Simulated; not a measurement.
# O3Ta3N3, PBEsol with spin-orbit coupling: a self-consistent calculation at fixed positions

Program: an electronic-structure code (development build), plane waves with its own PAW datasets. The cell is strained, with displaced atoms. It was generated, and needn't be a real material.

## Input

Lengths are in Å, energies in eV and positions fractional. Keys for the starting density, mixing and convergence are left out.

```yaml
crystal:
  lattice:
    - [7.190884, 0.071365, -0.005152]
    - [-3.533638, 6.391329, -0.066665]
    - [-0.002848, -0.044188, 4.147318]
  atoms:
    - { symbol: O, position: [0.009391, 0.999166, 0.499088] }
    - { symbol: Ta, position: [0.997321, 0.992497, 0.003275] }
    - { symbol: O, position: [0.329753, 0.666881, 0.52411] }
    - { symbol: O, position: [0.660757, 0.317182, 0.509907] }
    - { symbol: Ta, position: [0.332234, 0.667676, 0.991426] }
    - { symbol: Ta, position: [0.666311, 0.332043, 0.996175] }
    - { symbol: "N", position: [0.508731, 0.996763, 0.001481] }
    - { symbol: "N", position: [0.494787, 0.508182, 0.980354] }
    - { symbol: "N", position: [0.999121, 0.493265, 0.002677] }
kpoints:
  mp_grid: { grid: [3, 3, 4], shift: [0.0, 0.5, 0.0] }
magnetization:
  noncollinear: true
  spin_orbit: true
scf:
  occupations: { method: fermi_dirac }
hamiltonian:
  pseudopotentials: { kind: paw_fr }
  xc: pbesol
basis:
  ecutwfc: 420
```

## Result

- Free energy: -32298.9966 eV per cell, -3588.7774 eV per atom (its zero depends on the PAW datasets)
- Energy extrapolated to zero smearing: -32298.8206 eV per cell
- Valence electrons: 72
- k-points at the start of the run: 19
- Spin: spinor wavefunctions, with every site's spin moment under 0.01 μB

Electrons near each atom are the smooth valence density's integral over a sphere (radii in Å: O 0.95, Ta 1.40, N 1.02). The spheres may overlap, only waves up to 11 Å⁻¹ are summed, and the values aren't ionic charges.

| Atom | Electrons |
|---|---|
| O 1 | 5.58 |
| Ta 2 | 10.66 |
| O 3 | 5.59 |
| O 4 | 5.57 |
| Ta 5 | 11.39 |
| Ta 6 | 11.13 |
| N 7 | 4.58 |
| N 8 | 4.66 |
| N 9 | 4.62 |

Long-wave Fourier components of the smooth valence density, as its integral over the cell times exp(-iG·r), in electrons:

| h k l | d, Å | Re | Im |
|---|---|---|---|
| 0 1 0 | 6.425 | -4.20 | 0.41 |
| 1 0 0 | 6.327 | -4.86 | -0.26 |
| 1 -1 0 | 6.223 | -5.44 | 0.34 |
| 0 0 1 | 4.147 | 22.1 | 2.02 |
| 1 1 0 | 3.712 | 34.4 | 0.97 |
| 1 -2 0 | 3.649 | 34.0 | -2.08 |
| 2 -1 0 | 3.595 | 33.6 | -1.37 |
| 0 1 -1 | 3.518 | -3.62 | 2.16 |
| 1 0 -1 | 3.487 | -4.32 | 2.10 |
| 1 -1 1 | 3.466 | -4.20 | 0.26 |
| 0 1 1 | 3.450 | -4.74 | -0.70 |
| 1 0 1 | 3.450 | -3.07 | -0.92 |
| 1 -1 -1 | 3.436 | -2.94 | 1.25 |
| 0 2 0 | 3.212 | 9.82 | 0.20 |

A later search on this cell and these settings reached a lower state, so the state above isn't the ground state.
